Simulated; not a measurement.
# Bi2CO5, B3LYP5: a self-consistent calculation at fixed positions

Program: an electronic-structure code (development build), plane waves with its own PAW datasets. The cell is strained, with displaced atoms. It was generated, and needn't be a real material.

## Input

Lengths are in Å, energies in eV and positions fractional. Keys for the starting density, mixing and convergence are left out.

```yaml
crystal:
  lattice:
    - [0.014768, 3.753552, 0.004982]
    - [3.934113, 0.01478, -0.030877]
    - [2.029065, 1.875346, -6.934678]
  atoms:
    - { symbol: Bi, position: [0.967478, 0.994049, 0.993223] }
    - { symbol: Bi, position: [0.68885, 0.669754, 0.635731] }
    - { symbol: C, position: [0.322274, 0.330733, 0.329278] }
    - { symbol: O, position: [0.586209, 0.089248, 0.791304] }
    - { symbol: O, position: [0.110091, 0.599281, 0.7978] }
    - { symbol: O, position: [0.587484, 0.310899, 0.385155] }
    - { symbol: O, position: [0.012122, 0.31904, 0.387936] }
    - { symbol: O, position: [0.446416, 0.44715, 0.110399] }
kpoints:
  mp_grid: { grid: [3, 3, 2], shift: [0, 0, 0] }
magnetization:
  spin_polarized: false
scf:
  occupations: { method: fermi_dirac, width: 0.0309 }
hamiltonian:
  pseudopotentials: { kind: paw }
  xc: b3lyp5
basis:
  ecutwfc: 420
```

## Result

The hybrid ran on the mesh above. Its free energy and density were then corrected to a 5×5×3 mesh, by adding the change that a BLYP run showed between the two meshes.

- Free energy: -27890.2071 eV per cell, -3486.2759 eV per atom (its zero depends on the PAW datasets)
- Valence electrons: 64
- k-points at the start of the run: 10
- Spin: not polarised

Electrons near each atom are the smooth valence density's integral over a sphere (radii in Å: Bi 1.40, C 1.06, O 0.95). The spheres may overlap, only waves up to 11 Å⁻¹ are summed, and the values aren't ionic charges.

| Atom | Electrons |
|---|---|
| Bi 1 | 12.47 |
| Bi 2 | 12.73 |
| C 3 | 6.66 |
| O 4 | 5.75 |
| O 5 | 5.76 |
| O 6 | 6.33 |
| O 7 | 6.38 |
| O 8 | 5.73 |

Long-wave Fourier components of the smooth valence density, as the integral over the cell of the density times exp(-iG·r), in electrons:

| h k l | d, Å | Re | Im |
|---|---|---|---|
| 0 0 1 | 6.921 | 1.65 | 7.02 |
| 0 1 1 | 3.800 | -3.33 | 5.88 |
| 0 1 0 | 3.768 | -5.05 | -4.28 |
| 1 0 0 | 3.625 | 0.05 | 8.26 |
| 1 0 1 | 3.620 | 0.17 | -5.15 |
| 0 0 2 | 3.461 | 0.65 | 3.79 |
| 0 1 2 | 3.017 | 22.1 | 2.86 |
| 0 1 -1 | 2.970 | 23.2 | -1.70 |
| 1 0 -1 | 2.916 | 12.0 | -5.96 |
| 1 0 2 | 2.908 | 13.6 | 9.31 |
| 1 1 1 | 2.726 | 9.81 | 1.61 |
| 1 -1 0 | 2.705 | 9.25 | 0.44 |
| 1 1 2 | 2.544 | 3.54 | -4.25 |
| 1 -1 -1 | 2.530 | 3.35 | 7.02 |

This state isn't known to be the ground state.
